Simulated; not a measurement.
# Pb2Ti2O6, r2SCAN: a self-consistent calculation at fixed positions

Program: an electronic-structure code (development build), plane waves with its own PAW datasets. The cell matches entry 9011193 of the Crystallography Open Database, at 1.002 times its volume per atom.

## Input

Lengths are in Å, energies in eV and positions fractional. Keys for the starting density, mixing and convergence are left out.

```yaml
crystal:
  lattice:
    - [3.97242923, 0.0, 3.97242923]
    - [0.0, 3.97242923, 0.0]
    - [3.97242923, 0.0, -3.97242923]
  atoms:
    - { symbol: Pb, position: [0.0, 0.0, 0.0] }
    - { symbol: Pb, position: [0.5, 0.0, 0.5] }
    - { symbol: Ti, position: [0.0, 0.5, 0.5] }
    - { symbol: Ti, position: [0.5, 0.5, 0.0] }
    - { symbol: O, position: [0.25, 0.5, 0.25] }
    - { symbol: O, position: [0.75, 0.5, 0.75] }
    - { symbol: O, position: [0.0, 0.0, 0.5] }
    - { symbol: O, position: [0.5, 0.0, 0.0] }
    - { symbol: O, position: [0.25, 0.5, 0.75] }
    - { symbol: O, position: [0.75, 0.5, 0.25] }
kpoints:
  mp_grid: { grid: [3, 5, 3], shift: [0.0, 0.0, 0.0] }
magnetization:
  spin_polarized: false
scf:
  occupations: { method: fermi_dirac }
hamiltonian:
  pseudopotentials: { kind: paw }
  xc: r2scan
basis:
  ecutwfc: 500
```

## Result

- Free energy: -32271.4667 eV per cell, -3227.1467 eV per atom (its zero depends on the PAW datasets)
- Energy extrapolated to zero smearing: -32271.4667 eV per cell
- Valence electrons: 88
- k-points at the start of the run: 9
- Spin: not polarised

Electrons near each atom are the smooth valence density's integral over a sphere (radii in Å: Pb 1.40, Ti 1.40, O 0.95). The spheres may overlap, only waves up to 11 Å⁻¹ are summed, and the values aren't ionic charges.

| Atom | Electrons |
|---|---|
| Pb 1 | 11.75 |
| Pb 2 | 11.75 |
| Ti 3 | 11.70 |
| Ti 4 | 11.70 |
| O 5 | 5.72 |
| O 6 | 5.72 |
| O 7 | 5.72 |
| O 8 | 5.72 |
| O 9 | 5.72 |
| O 10 | 5.72 |

Long-wave Fourier components of the smooth valence density, as its integral over the cell times exp(-iG·r), in electrons:

| h k l | d, Å | Re | Im |
|---|---|---|---|
| 1 0 -1 | 3.972 | -8.69 | 0.00 |
| 0 1 0 | 3.972 | -8.70 | 0.00 |
| 1 0 1 | 3.972 | -8.69 | 0.00 |
| 0 0 2 | 2.809 | 18.7 | 0.00 |
| 1 1 -1 | 2.809 | 18.7 | 0.00 |
| 1 -1 -1 | 2.809 | 18.7 | 0.00 |
| 1 1 1 | 2.809 | 18.7 | 0.00 |
| 1 -1 1 | 2.809 | 18.7 | 0.00 |
| 2 0 0 | 2.809 | 18.7 | 0.00 |
| 0 1 2 | 2.293 | 21.3 | 0.00 |
| 0 1 -2 | 2.293 | 21.3 | 0.00 |
| 2 1 0 | 2.293 | 21.3 | 0.00 |
| 2 -1 0 | 2.293 | 21.3 | 0.00 |
| 2 0 -2 | 1.986 | 36.0 | 0.00 |

This state isn't known to be the ground state.
